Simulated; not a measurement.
# ZrF4Ag2Cs2, r2SCAN: a self-consistent calculation at fixed positions

Program: an electronic-structure code (development build), plane waves with its own PAW datasets. The cell is a known structure type with other elements put in, at an estimated volume. It was generated, and needn't be a real material.

## Input

Lengths are in Å, energies in eV and positions fractional. Keys for the starting density, mixing and convergence are left out.

```yaml
crystal:
  lattice:
    - [5.702891, 0.0, 0.0]
    - [2.851446, -6.644026, 0.0]
    - [0.0, 0.0, -5.711654]
  atoms:
    - { symbol: Zr, position: [0.0, 0.0, 0.0] }
    - { symbol: F, position: [0.13618, 0.21242, 0.24098] }
    - { symbol: F, position: [0.86382, 0.78758, 0.24098] }
    - { symbol: F, position: [0.3486, 0.78758, 0.75902] }
    - { symbol: F, position: [0.6514, 0.21242, 0.75902] }
    - { symbol: Ag, position: [0.0, 0.0, 0.5] }
    - { symbol: Ag, position: [0.5, 0.0, 0.0] }
    - { symbol: Cs, position: [0.5, 0.5, 0.2603] }
    - { symbol: Cs, position: [0.0, 0.5, 0.7397] }
kpoints:
  mp_grid: { grid: [4, 3, 3], shift: [0.0, 0.5, 0.5] }
magnetization:
  spin_polarized: false
scf:
  occupations: { method: fermi_dirac, width: 0.0562 }
  lower_state_search: "off"
hamiltonian:
  pseudopotentials: { kind: paw }
  xc: r2scan
basis:
  ecutwfc: 500
```

## Result

- Free energy: -34015.0954 eV per cell, -3779.4550 eV per atom (its zero depends on the PAW datasets)
- Energy extrapolated to zero smearing: -34015.0508 eV per cell
- Valence electrons: 96
- k-points at the start of the run: 14
- Spin: not polarised

Electrons near each atom are the smooth valence density's integral over a sphere (radii in Å: Zr 1.40, F 0.96, Ag 1.40, Cs 1.40). The spheres may overlap, only waves up to 11 Å⁻¹ are summed, and the values aren't ionic charges.

| Atom | Electrons |
|---|---|
| Zr 1 | 9.84 |
| F 2 | 6.67 |
| F 3 | 6.67 |
| F 4 | 6.67 |
| F 5 | 6.67 |
| Ag 6 | 18.02 |
| Ag 7 | 18.03 |
| Cs 8 | 6.67 |
| Cs 9 | 6.67 |

Long-wave Fourier components of the smooth valence density, as its integral over the cell times exp(-iG·r), in electrons:

| h k l | d, Å | Re | Im |
|---|---|---|---|
| 0 1 0 | 6.644 | 37.4 | 0.00 |
| 0 0 1 | 5.712 | 9.95 | 0.00 |
| 1 0 0 | 5.241 | 9.88 | 0.00 |
| 1 1 0 | 5.241 | 9.88 | 0.00 |
| 0 1 1 | 4.331 | 9.00 | 0.00 |
| 0 1 -1 | 4.331 | 9.00 | 0.00 |
| 1 0 1 | 3.861 | -22.0 | -6.31 |
| 1 0 -1 | 3.861 | -22.0 | 6.31 |
| 1 1 1 | 3.861 | -22.0 | 6.31 |
| 1 1 -1 | 3.861 | -22.0 | -6.31 |
| 1 2 0 | 3.498 | 6.42 | 0.00 |
| 1 -1 0 | 3.498 | 6.42 | 0.00 |
| 0 2 0 | 3.322 | 20.3 | 0.00 |
| 1 2 1 | 2.983 | -19.3 | 25.7 |

This state isn't known to be the ground state.
